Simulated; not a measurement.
# DyS2Rb, PBE +U: a self-consistent calculation at fixed positions

Program: an electronic-structure code (development build), plane waves with its own PAW datasets. The cell is a known structure type with other elements put in, then strained and with its atoms displaced. It was generated, and needn't be a real material.

## Input

Lengths are in Å, energies in eV and positions fractional. Keys for the starting density, mixing and convergence are left out.

```yaml
crystal:
  lattice:
    - [2.121445, 3.516576, 0.012853]
    - [-2.013111, 3.45403, 0.030341]
    - [-0.069467, -2.275967, 7.626832]
  atoms:
    - { symbol: Dy, position: [0.500117, 0.523097, 0.490092], spin: 5.0 }
    - { symbol: S, position: [0.215012, 0.264784, 0.699254] }
    - { symbol: S, position: [0.774785, 0.766102, 0.309952] }
    - { symbol: Rb, position: [0.000998, 0.014812, 0.997042] }
kpoints:
  mp_grid: { grid: [5, 5, 3], shift: [0.5, 0.0, 0.0] }
magnetization:
  spin_polarized: true
scf:
  occupations: { method: cold, width: 0.0122 }
hamiltonian:
  pseudopotentials: { kind: paw }
  xc: pbe
  hubbard:
    projectors: all-electron-ortho-atomic
    sites: [{ species: Dy, l: f, u_eff: 7.01 }]
basis:
  ecutwfc: 420
```

## Result

- Free energy: -15683.4632 eV per cell, -3920.8658 eV per atom (its zero depends on the PAW datasets)
- Energy extrapolated to zero smearing: -15683.4632 eV per cell
- Valence electrons: 41
- k-points at the start of the run: 38
- Spin: collinear
- Total spin moment of the cell: about 5.0 μB

Electrons near each atom are the smooth valence density's integral over a sphere (radii in Å: Dy 1.40, S 1.32, Rb 1.40). The spheres may overlap, only waves up to 11 Å⁻¹ are summed, and the values aren't ionic charges. The spin moments are the program's own, from other spheres that don't overlap.

| Atom | Electrons | Spin moment, μB |
|---|---|---|
| Dy 1 | 17.65 | 4.98 |
| S 2 | 5.35 | -0.02 |
| S 3 | 5.42 | -0.02 |
| Rb 4 | 7.48 | 0.00 |

Eigenvalues of the Hubbard occupation matrices (spin up; spin down):

- Dy 1 4f: 1.00 1.00 1.00 1.00 1.00 1.00 1.00; 0.00 0.00 0.00 0.01 0.01 1.00 1.00

Long-wave Fourier components of the smooth valence density, as the integral over the cell of the density times exp(-iG·r), in electrons:

| h k l | d, Å | Re | Im |
|---|---|---|---|
| 0 0 1 | 7.641 | -14.1 | -0.83 |
| 0 0 2 | 3.820 | 13.9 | 2.32 |
| 1 0 0 | 3.559 | -7.49 | 0.03 |
| 0 1 0 | 3.474 | -8.57 | 1.52 |
| 1 0 -1 | 3.439 | 11.9 | -1.38 |
| 1 1 -1 | 3.438 | -7.36 | 2.19 |
| 1 1 0 | 3.345 | 11.7 | -2.03 |
| 0 1 -1 | 3.341 | 11.8 | -2.88 |
| 1 0 1 | 3.049 | 21.7 | 0.83 |
| 0 1 1 | 3.010 | 21.7 | -2.00 |
| 1 1 -2 | 2.960 | 20.6 | -3.86 |
| 1 0 -2 | 2.835 | -5.66 | 1.55 |
| 1 1 1 | 2.791 | -5.63 | 0.47 |
| 0 1 -2 | 2.767 | -4.69 | 2.54 |

This state isn't known to be the ground state. An open f shell has many self-consistent states, and a run often ends in a higher one.
